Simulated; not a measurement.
# Ta2S6Ag2, a composed functional: a self-consistent calculation at fixed positions

Program: an electronic-structure code (development build), plane waves with its own PAW datasets. The cell is a slab in vacuum. It was generated, and needn't be a real material.

## Input

Lengths are in Å, energies in eV and positions fractional. Keys for the starting density, mixing and convergence are left out.

```yaml
crystal:
  lattice:
    - [8.752379, 0.0, 0.0]
    - [0.573383, 7.187953, 0.0]
    - [0.0, 0.0, 19.39941505]
  atoms:
    - { symbol: Ta, position: [0.752768, 0.462937, 0.4442229] }
    - { symbol: Ta, position: [0.255163, 0.517247, 0.44457456] }
    - { symbol: S, position: [0.687861, 0.154479, 0.50820586] }
    - { symbol: S, position: [0.143959, 0.701687, 0.53234843] }
    - { symbol: Ag, position: [0.484255, 0.98698, 0.43815754] }
    - { symbol: Ag, position: [0.888825, 0.933775, 0.52800476] }
    - { symbol: S, position: [0.488398, 0.583764, 0.50262322] }
    - { symbol: S, position: [0.019571, 0.343393, 0.46954908] }
    - { symbol: S, position: [0.317635, 0.27707, 0.5264467] }
    - { symbol: S, position: [0.793425, 0.574522, 0.56184246] }
kpoints:
  mp_grid: { grid: [2, 3, 1], shift: [0.0, 0.5, 0.0] }
magnetization:
  spin_polarized: false
scf:
  occupations: { method: fermi_dirac }
  lower_state_search: "off"
hamiltonian:
  pseudopotentials: { kind: paw }
  xc: { exchange: { b88: 0.86, slater: 0.14 }, correlation: lyp }
efield:
  axis: 3
  dipole_correction: true
basis:
  ecutwfc: 420
```

## Result

- Free energy: -40354.6012 eV per cell, -4035.4601 eV per atom (its zero depends on the PAW datasets)
- Energy extrapolated to zero smearing: -40354.4991 eV per cell
- Valence electrons: 100
- k-points at the start of the run: 4
- Spin: not polarised

Electrons near each atom are the smooth valence density's integral over a sphere (radii in Å: Ta 1.40, S 1.32, Ag 1.40). The spheres may overlap, only waves up to 11 Å⁻¹ are summed, and the values aren't ionic charges.

| Atom | Electrons |
|---|---|
| Ta 1 | 10.89 |
| Ta 2 | 11.18 |
| S 3 | 5.23 |
| S 4 | 5.21 |
| Ag 5 | 17.80 |
| Ag 6 | 17.96 |
| S 7 | 5.23 |
| S 8 | 5.25 |
| S 9 | 5.14 |
| S 10 | 5.09 |

Long-wave Fourier components of the smooth valence density, as its integral over the cell times exp(-iG·r), in electrons:

| h k l | d, Å | Re | Im |
|---|---|---|---|
| 0 0 1 | 19.399 | -94.3 | -8.68 |
| 0 0 2 | 9.700 | 78.9 | 15.0 |
| 1 0 0 | 8.725 | -3.77 | 9.73 |
| 1 0 1 | 7.957 | -0.42 | -0.65 |
| 1 0 -1 | 7.957 | 6.13 | -18.0 |
| 0 1 0 | 7.188 | 0.05 | 3.19 |
| 0 1 1 | 6.740 | -3.34 | -1.11 |
| 0 1 -1 | 6.740 | 2.36 | -4.83 |
| 1 0 2 | 6.487 | 5.58 | -7.50 |
| 1 0 -2 | 6.487 | -6.35 | 24.1 |
| 0 0 3 | 6.466 | -57.5 | -17.7 |
| 1 1 0 | 5.778 | -6.20 | 13.5 |
| 0 1 2 | 5.775 | 6.78 | -1.33 |
| 0 1 -2 | 5.775 | -3.67 | 6.08 |

This state isn't known to be the ground state.
